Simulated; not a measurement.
# B3N6NaSr4, PBE: a self-consistent calculation at fixed positions

Program: an electronic-structure code (development build), plane waves with its own PAW datasets. The cell matches entry 8103450 of the Crystallography Open Database, at 1.003 times its volume per atom.

## Input

Lengths are in Å, energies in eV and positions fractional. Keys for the starting density, mixing and convergence are left out.

```yaml
crystal:
  lattice:
    - [-3.788069, 3.788069, 3.788069]
    - [3.788069, -3.788069, 3.788069]
    - [3.788069, 3.788069, -3.788069]
  atoms:
    - { symbol: B, position: [0.0, 0.5, 0.5] }
    - { symbol: B, position: [0.5, 0.0, 0.5] }
    - { symbol: B, position: [0.5, 0.5, 0.0] }
    - { symbol: "N", position: [0.0, 0.325, 0.325] }
    - { symbol: "N", position: [0.325, 0.0, 0.325] }
    - { symbol: "N", position: [0.0, 0.675, 0.675] }
    - { symbol: "N", position: [0.675, 0.0, 0.675] }
    - { symbol: "N", position: [0.325, 0.325, 0.0] }
    - { symbol: "N", position: [0.675, 0.675, 0.0] }
    - { symbol: Na, position: [0.0, 0.0, 0.0] }
    - { symbol: Sr, position: [0.5, 0.5, 0.5] }
    - { symbol: Sr, position: [0.5, 0.0, 0.0] }
    - { symbol: Sr, position: [0.0, 0.0, 0.5] }
    - { symbol: Sr, position: [0.0, 0.5, 0.0] }
kpoints:
  mp_grid: { grid: [4, 4, 4], shift: [0.0, 0.0, 0.0] }
magnetization:
  spin_polarized: false
scf:
  occupations: { method: fermi_dirac }
  lower_state_search: "off"
hamiltonian:
  pseudopotentials: { kind: paw }
  xc: pbe
basis:
  ecutwfc: 420
```

## Result

- Free energy: -18449.7340 eV per cell, -1317.8381 eV per atom (its zero depends on the PAW datasets)
- Energy extrapolated to zero smearing: -18449.7340 eV per cell
- Valence electrons: 88
- k-points at the start of the run: 8
- Spin: not polarised

Electrons near each atom are the smooth valence density's integral over a sphere (radii in Å: B 1.15, N 1.02, Na 1.40, Sr 1.40). The spheres may overlap, only waves up to 11 Å⁻¹ are summed, and the values aren't ionic charges.

| Atom | Electrons |
|---|---|
| B 1 | 4.55 |
| B 2 | 4.55 |
| B 3 | 4.55 |
| N 4 | 5.10 |
| N 5 | 5.10 |
| N 6 | 5.10 |
| N 7 | 5.10 |
| N 8 | 5.10 |
| N 9 | 5.10 |
| Na 10 | 8.50 |
| Sr 11 | 8.06 |
| Sr 12 | 8.06 |
| Sr 13 | 8.06 |
| Sr 14 | 8.06 |

Long-wave Fourier components of the smooth valence density, as its integral over the cell times exp(-iG·r), in electrons:

| h k l | d, Å | Re | Im |
|---|---|---|---|
| 0 0 1 | 5.357 | 6.66 | 0.00 |
| 0 1 0 | 5.357 | 6.66 | 0.00 |
| 0 1 -1 | 5.357 | 6.66 | 0.00 |
| 1 0 0 | 5.357 | 6.66 | 0.00 |
| 1 0 -1 | 5.357 | 6.66 | 0.00 |
| 1 -1 0 | 5.357 | 6.66 | 0.00 |
| 1 1 -1 | 3.788 | 0.57 | 0.00 |
| 1 -1 1 | 3.788 | 0.57 | 0.00 |
| 1 -1 -1 | 3.788 | 0.57 | 0.00 |
| 0 1 1 | 3.093 | -5.58 | 0.00 |
| 0 1 -2 | 3.093 | -5.58 | 0.00 |
| 1 0 1 | 3.093 | -5.58 | 0.00 |
| 1 0 -2 | 3.093 | -5.58 | 0.00 |
| 1 -2 0 | 3.093 | -5.58 | 0.00 |

This state isn't known to be the ground state.
